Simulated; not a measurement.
# Au4EuIr, a composed functional: a self-consistent calculation at fixed positions

Program: an electronic-structure code (development build), plane waves with its own PAW datasets. The cell is a crystal's, with a point defect. It was generated, and needn't be a real material.

## Input

Lengths are in Å, energies in eV and positions fractional. Keys for the starting density, mixing and convergence are left out.

```yaml
crystal:
  lattice:
    - [5.509429, -0.002574, -0.013311]
    - [-2.756944, 4.771316, 0.040405]
    - [-0.010921, 0.031975, 4.490717]
  atoms:
    - { symbol: Au, position: [0.340233, 0.683177, 0.017221] }
    - { symbol: Au, position: [0.681266, 0.338654, 0.975872] }
    - { symbol: Eu, position: [0.029658, 0.026299, 0.97736] }
    - { symbol: Au, position: [0.497062, 0.009975, 0.486672] }
    - { symbol: Au, position: [0.505073, 0.543153, 0.488486] }
    - { symbol: Ir, position: [0.996699, 0.509211, 0.507594] }
kpoints:
  mp_grid: { grid: [4, 4, 4], shift: [0.5, 0.5, 0.5] }
magnetization:
  spin_polarized: false
scf:
  occupations: { method: fermi_dirac }
  lower_state_search: standard
hamiltonian:
  pseudopotentials: { kind: paw }
  xc: { exchange: r2scan, correlation: pbesol }
basis:
  ecutwfc: 500
```

## Result

- Free energy: -73457.5568 eV per cell, -12242.9261 eV per atom (its zero depends on the PAW datasets)
- Energy extrapolated to zero smearing: -73457.4731 eV per cell
- Valence electrons: 110
- k-points at the start of the run: 32
- Spin: not polarised

Electrons near each atom are the smooth valence density's integral over a sphere (radii in Å: Au 1.40, Eu 1.40, Ir 1.40). The spheres may overlap, only waves up to 11 Å⁻¹ are summed, and the values aren't ionic charges.

| Atom | Electrons |
|---|---|
| Au 1 | 18.09 |
| Au 2 | 18.03 |
| Eu 3 | 14.60 |
| Au 4 | 18.09 |
| Au 5 | 18.07 |
| Ir 6 | 15.98 |

Long-wave Fourier components of the smooth valence density, as its integral over the cell times exp(-iG·r), in electrons:

| h k l | d, Å | Re | Im |
|---|---|---|---|
| 1 -1 0 | 4.773 | -18.2 | 1.04 |
| 0 1 0 | 4.770 | -14.9 | 2.83 |
| 1 0 0 | 4.769 | -19.5 | -0.92 |
| 0 0 1 | 4.490 | -1.00 | 0.73 |
| 0 1 1 | 3.293 | 12.0 | -3.75 |
| 1 -1 -1 | 3.289 | 4.60 | -2.10 |
| 1 0 1 | 3.274 | 9.75 | 2.32 |
| 1 0 -1 | 3.264 | 14.9 | -5.41 |
| 1 -1 1 | 3.252 | 10.4 | -0.47 |
| 0 1 -1 | 3.247 | 5.42 | -4.29 |
| 1 -2 0 | 2.755 | 18.9 | -2.88 |
| 2 -1 0 | 2.755 | 21.1 | -5.32 |
| 1 1 0 | 2.753 | 20.0 | -8.37 |
| 2 -2 0 | 2.386 | 24.9 | 6.56 |

This state isn't known to be the ground state.
